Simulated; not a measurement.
# Zn4P4Yb2, a composed functional: a self-consistent calculation at fixed positions

Program: an electronic-structure code (development build), plane waves with its own PAW datasets. The cell is strained, with displaced atoms. It was generated, and needn't be a real material.

## Input

Lengths are in Å, energies in eV and positions fractional. Keys for the starting density, mixing and convergence are left out.

```yaml
crystal:
  lattice:
    - [5.981592, 3.489395, 0.036729]
    - [-1.960088, 3.430894, -0.024619]
    - [2.062019, 3.442231, 6.55377]
  atoms:
    - { symbol: Zn, position: [0.341567, 0.662533, 0.633591] }
    - { symbol: Zn, position: [0.845904, 0.180094, 0.641192] }
    - { symbol: Zn, position: [0.155705, 0.802723, 0.341268] }
    - { symbol: Zn, position: [0.647706, 0.336406, 0.354067] }
    - { symbol: P, position: [0.026624, 0.362606, 0.268447] }
    - { symbol: P, position: [0.533599, 0.868712, 0.260043] }
    - { symbol: P, position: [0.467082, 0.131701, 0.734098] }
    - { symbol: P, position: [0.972338, 0.619925, 0.730803] }
    - { symbol: Yb, position: [0.009795, 0.985561, 0.997646] }
    - { symbol: Yb, position: [0.515794, 0.506884, 0.994222] }
kpoints:
  mp_grid: { grid: [3, 5, 3], shift: [0.5, 0.0, 0.0] }
magnetization:
  spin_polarized: false
scf:
  occupations: { method: fermi_dirac, width: 0.0145 }
  lower_state_search: standard
hamiltonian:
  pseudopotentials: { kind: paw }
  xc: { exchange: r2scan, correlation: pbesol }
basis:
  ecutwfc: 500
```

## Result

- Free energy: -44012.7796 eV per cell, -4401.2780 eV per atom (its zero depends on the PAW datasets)
- Energy extrapolated to zero smearing: -44012.7789 eV per cell
- Valence electrons: 116
- k-points at the start of the run: 23
- Spin: not polarised

Electrons near each atom are the smooth valence density's integral over a sphere (radii in Å: Zn 1.40, P 1.39, Yb 1.40). The spheres may overlap, only waves up to 11 Å⁻¹ are summed, and the values aren't ionic charges.

| Atom | Electrons |
|---|---|
| Zn 1 | 11.53 |
| Zn 2 | 11.53 |
| Zn 3 | 11.54 |
| Zn 4 | 11.53 |
| P 5 | 4.86 |
| P 6 | 4.85 |
| P 7 | 4.81 |
| P 8 | 4.85 |
| Yb 9 | 22.11 |
| Yb 10 | 22.12 |

Long-wave Fourier components of the smooth valence density, as its integral over the cell times exp(-iG·r), in electrons:

| h k l | d, Å | Re | Im |
|---|---|---|---|
| 0 0 1 | 6.547 | 15.0 | -0.14 |
| 1 0 1 | 6.149 | -0.06 | 0.85 |
| 1 0 0 | 6.094 | -0.07 | 0.37 |
| 0 1 0 | 3.796 | -2.86 | 2.63 |
| 0 1 1 | 3.769 | 3.90 | 2.78 |
| 1 0 2 | 3.711 | -1.55 | -0.21 |
| 1 0 -1 | 3.675 | 1.05 | 0.74 |
| 2 0 1 | 3.462 | 12.0 | -6.27 |
| 1 1 1 | 3.445 | 12.6 | -2.86 |
| 1 -1 0 | 3.418 | 12.8 | -3.18 |
| 0 0 2 | 3.273 | 17.2 | 0.72 |
| 2 0 2 | 3.074 | 60.3 | 0.32 |
| 1 1 0 | 3.056 | 60.5 | -0.63 |
| 1 -1 1 | 3.050 | 26.5 | -3.24 |

This state isn't known to be the ground state.
